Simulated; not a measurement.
# Mn2F4, a composed functional +U: a self-consistent calculation at fixed positions

Program: an electronic-structure code (development build), plane waves with its own PAW datasets. The cell is a known structure type with other elements put in, at an estimated volume. It was generated, and needn't be a real material.

## Input

Lengths are in Å, energies in eV and positions fractional. Keys for the starting density, mixing and convergence are left out.

```yaml
crystal:
  lattice:
    - [4.495646, 0.0, 0.0]
    - [0.0, 4.495646, 0.0]
    - [0.0, 0.0, 3.025754]
  atoms:
    - { symbol: Mn, position: [0.0, 0.0, 0.0], spin: 4.5 }
    - { symbol: Mn, position: [0.5, 0.5, 0.5], spin: -4.5 }
    - { symbol: F, position: [0.3053, 0.3053, 0.0] }
    - { symbol: F, position: [0.1947, 0.8053, 0.5] }
    - { symbol: F, position: [0.6947, 0.6947, 0.0] }
    - { symbol: F, position: [0.8053, 0.1947, 0.5] }
kpoints:
  mp_grid: { grid: [4, 4, 6], shift: [0.0, 0.0, 0.5] }
magnetization:
  spin_polarized: true
scf:
  occupations: { method: fermi_dirac, width: 0.0494 }
hamiltonian:
  pseudopotentials: { kind: paw }
  xc: { exchange: r2scan, correlation: pbesol }
  hubbard: { projectors: atomic, sites: [{ species: Mn, l: d, u_eff: 6.23 }] }
basis:
  ecutwfc: 500
```

## Result

- Free energy: -11062.5110 eV per cell, -1843.7518 eV per atom (its zero depends on the PAW datasets)
- Energy extrapolated to zero smearing: -11062.5110 eV per cell
- Valence electrons: 58
- k-points at the start of the run: 21
- Spin: collinear
- Total spin moment of the cell: about 0.0 μB

Electrons near each atom are the smooth valence density's integral over a sphere (radii in Å: Mn 1.40, F 0.96). The spheres may overlap, only waves up to 11 Å⁻¹ are summed, and the values aren't ionic charges. The spin moments are the program's own, from other spheres that don't overlap.

| Atom | Electrons | Spin moment, μB |
|---|---|---|
| Mn 1 | 15.09 | 4.11 |
| Mn 2 | 15.09 | -4.11 |
| F 3 | 6.91 | -0.03 |
| F 4 | 6.91 | 0.03 |
| F 5 | 6.91 | -0.03 |
| F 6 | 6.91 | 0.03 |

Long-wave Fourier components of the smooth valence density, as its integral over the cell times exp(-iG·r), in electrons:

| h k l | d, Å | Re | Im |
|---|---|---|---|
| 1 1 0 | 3.179 | 24.0 | 0.00 |
| 1 -1 0 | 3.179 | 24.0 | 0.00 |
| 0 1 1 | 2.510 | 11.8 | 0.00 |
| 0 1 -1 | 2.510 | 11.8 | 0.00 |
| 1 0 1 | 2.510 | 11.8 | 0.00 |
| 1 0 -1 | 2.510 | 11.8 | 0.00 |
| 0 2 0 | 2.248 | 3.15 | 0.00 |
| 2 0 0 | 2.248 | 3.15 | 0.00 |
| 1 1 1 | 2.192 | -15.8 | 0.00 |
| 1 1 -1 | 2.192 | -15.8 | 0.00 |
| 1 -1 1 | 2.192 | 15.8 | 0.00 |
| 1 -1 -1 | 2.192 | 15.8 | 0.00 |
| 1 2 0 | 2.010 | 9.83 | 0.00 |
| 1 -2 0 | 2.010 | -9.83 | 0.00 |

This state isn't known to be the ground state.
